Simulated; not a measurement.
# Sm2As2Ag2, r2SCAN: a self-consistent calculation at fixed positions

Program: an electronic-structure code (development build), plane waves with its own PAW datasets. The cell is a known structure type with other elements put in, at an estimated volume. It was generated, and needn't be a real material.

## Input

Lengths are in Å, energies in eV and positions fractional. Keys for the starting density, mixing and convergence are left out.

```yaml
crystal:
  lattice:
    - [2.2066621, 3.82205034, 0.0]
    - [-2.2066621, 3.82205034, 0.0]
    - [0.0, 0.0, 7.92267849]
  atoms:
    - { symbol: Sm, position: [0.0, 0.0, 0.0] }
    - { symbol: Sm, position: [0.0, 0.0, 0.5] }
    - { symbol: As, position: [0.3333, 0.3334, 0.25] }
    - { symbol: As, position: [0.6666, 0.6667, 0.75] }
    - { symbol: Ag, position: [0.3333, 0.3334, 0.75] }
    - { symbol: Ag, position: [0.6666, 0.6667, 0.25] }
kpoints:
  mp_grid: { grid: [5, 5, 3], shift: [0.0, 0.0, 0.0] }
magnetization:
  spin_polarized: false
scf:
  occupations: { method: fermi_dirac }
  lower_state_search: standard
hamiltonian:
  pseudopotentials: { kind: paw }
  xc: r2scan
basis:
  ecutwfc: 500
```

## Result

- Free energy: -41448.6782 eV per cell, -6908.1130 eV per atom (its zero depends on the PAW datasets)
- Energy extrapolated to zero smearing: -41448.5565 eV per cell
- Valence electrons: 100
- k-points at the start of the run: 18
- Spin: not polarised

Electrons near each atom are the smooth valence density's integral over a sphere (radii in Å: Sm 1.40, As 1.40, Ag 1.40). The spheres may overlap, only waves up to 11 Å⁻¹ are summed, and the values aren't ionic charges.

| Atom | Electrons |
|---|---|
| Sm 1 | 13.69 |
| Sm 2 | 13.69 |
| As 3 | 14.28 |
| As 4 | 14.28 |
| Ag 5 | 18.30 |
| Ag 6 | 18.30 |

Long-wave Fourier components of the smooth valence density, as its integral over the cell times exp(-iG·r), in electrons:

| h k l | d, Å | Re | Im |
|---|---|---|---|
| 0 0 2 | 3.961 | -31.5 | 0.00 |
| 0 1 0 | 3.822 | -5.08 | 0.01 |
| 1 0 0 | 3.822 | -5.08 | -0.01 |
| 1 1 0 | 3.822 | -5.07 | 0.00 |
| 0 1 1 | 3.442 | 4.86 | 0.00 |
| 0 1 -1 | 3.442 | -4.86 | 0.00 |
| 1 0 1 | 3.442 | 4.86 | 0.00 |
| 1 0 -1 | 3.442 | -4.86 | 0.00 |
| 1 1 1 | 3.442 | -4.87 | 0.00 |
| 1 1 -1 | 3.442 | 4.87 | 0.00 |
| 0 1 2 | 2.751 | 37.2 | -0.01 |
| 0 1 -2 | 2.751 | 37.2 | -0.01 |
| 1 0 2 | 2.751 | 37.2 | 0.01 |
| 1 0 -2 | 2.751 | 37.2 | 0.01 |

This state isn't known to be the ground state.
